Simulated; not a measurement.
# Te2Cu3O6Br2, PBE: a self-consistent calculation at fixed positions

Program: an electronic-structure code (development build), plane waves with its own PAW datasets. The cell is a slab in vacuum. It was generated, and needn't be a real material.

## Input

Lengths are in Å, energies in eV and positions fractional. Keys for the starting density, mixing and convergence are left out.

```yaml
crystal:
  lattice:
    - [8.714066, 0.0, 0.0]
    - [-0.067867, 5.462874, 0.0]
    - [0.0, 0.0, 21.33211039]
  atoms:
    - { symbol: Te, position: [0.264684, 0.690725, 0.40012578] }
    - { symbol: Te, position: [0.834812, 0.40714, 0.44305489] }
    - { symbol: Cu, position: [0.449241, 0.209533, 0.47536182], spin: 1.0 }
    - { symbol: Cu, position: [0.892557, 0.291567, 0.60153966], spin: 1.0 }
    - { symbol: O, position: [0.544436, 0.030782, 0.54178254] }
    - { symbol: O, position: [0.681914, 0.71924, 0.44757854] }
    - { symbol: O, position: [0.787944, 0.467014, 0.54048244] }
    - { symbol: O, position: [0.395813, 0.41398, 0.39846034] }
    - { symbol: Cu, position: [0.677664, 0.741435, 0.53367184], spin: 1.0 }
    - { symbol: O, position: [0.681106, 0.230478, 0.42544285] }
    - { symbol: O, position: [0.394317, 0.918746, 0.42435303] }
    - { symbol: Br, position: [0.316178, 0.494019, 0.55110276] }
    - { symbol: Br, position: [0.012553, 0.016745, 0.51043455] }
kpoints:
  mp_grid: { grid: [2, 4, 1], shift: [0.5, 0.0, 0.0] }
magnetization:
  spin_polarized: true
scf:
  occupations: { method: fermi_dirac }
hamiltonian:
  pseudopotentials: { kind: paw }
  xc: pbe
efield:
  axis: 3
  dipole_correction: true
basis:
  ecutwfc: 420
```

## Result

- Free energy: -42792.8697 eV per cell, -3291.7592 eV per atom (its zero depends on the PAW datasets)
- Energy extrapolated to zero smearing: -42792.7590 eV per cell
- Valence electrons: 139
- k-points at the start of the run: 4
- Spin: collinear
- Total spin moment of the cell: about 1.8 μB

Electrons near each atom are the smooth valence density's integral over a sphere (radii in Å: Te 1.40, Cu 1.40, O 0.95, Br 1.40). The spheres may overlap, only waves up to 11 Å⁻¹ are summed, and the values aren't ionic charges. The spin moments are the program's own, from other spheres that don't overlap.

| Atom | Electrons | Spin moment, μB |
|---|---|---|
| Te 1 | 14.64 | 0.00 |
| Te 2 | 14.70 | 0.00 |
| Cu 3 | 18.60 | 0.50 |
| Cu 4 | 18.27 | -0.02 |
| O 5 | 5.41 | 0.60 |
| O 6 | 5.49 | 0.11 |
| O 7 | 5.67 | 0.02 |
| O 8 | 5.60 | 0.03 |
| Cu 9 | 19.07 | 0.21 |
| O 10 | 5.79 | 0.02 |
| O 11 | 5.74 | 0.03 |
| Br 12 | 5.97 | 0.10 |
| Br 13 | 6.00 | 0.00 |

Long-wave Fourier components of the smooth valence density, as its integral over the cell times exp(-iG·r), in electrons:

| h k l | d, Å | Re | Im |
|---|---|---|---|
| 0 0 1 | 21.332 | -126 | -7.74 |
| 0 0 2 | 10.666 | 91.3 | 12.8 |
| 1 0 0 | 8.713 | -19.9 | 24.4 |
| 1 0 1 | 8.066 | 5.73 | -11.3 |
| 1 0 -1 | 8.066 | 34.8 | -37.0 |
| 0 0 3 | 7.111 | -47.4 | -13.6 |
| 1 0 2 | 6.748 | 1.98 | 2.26 |
| 1 0 -2 | 6.748 | -43.9 | 43.2 |
| 1 0 3 | 5.509 | -1.18 | 0.59 |
| 1 0 -3 | 5.509 | 43.1 | -39.4 |
| 0 1 0 | 5.463 | -16.9 | -14.4 |
| 0 0 4 | 5.333 | 8.04 | 10.7 |
| 0 1 1 | 5.292 | 21.4 | 14.8 |
| 0 1 -1 | 5.292 | 5.98 | 10.1 |

This state isn't known to be the ground state.
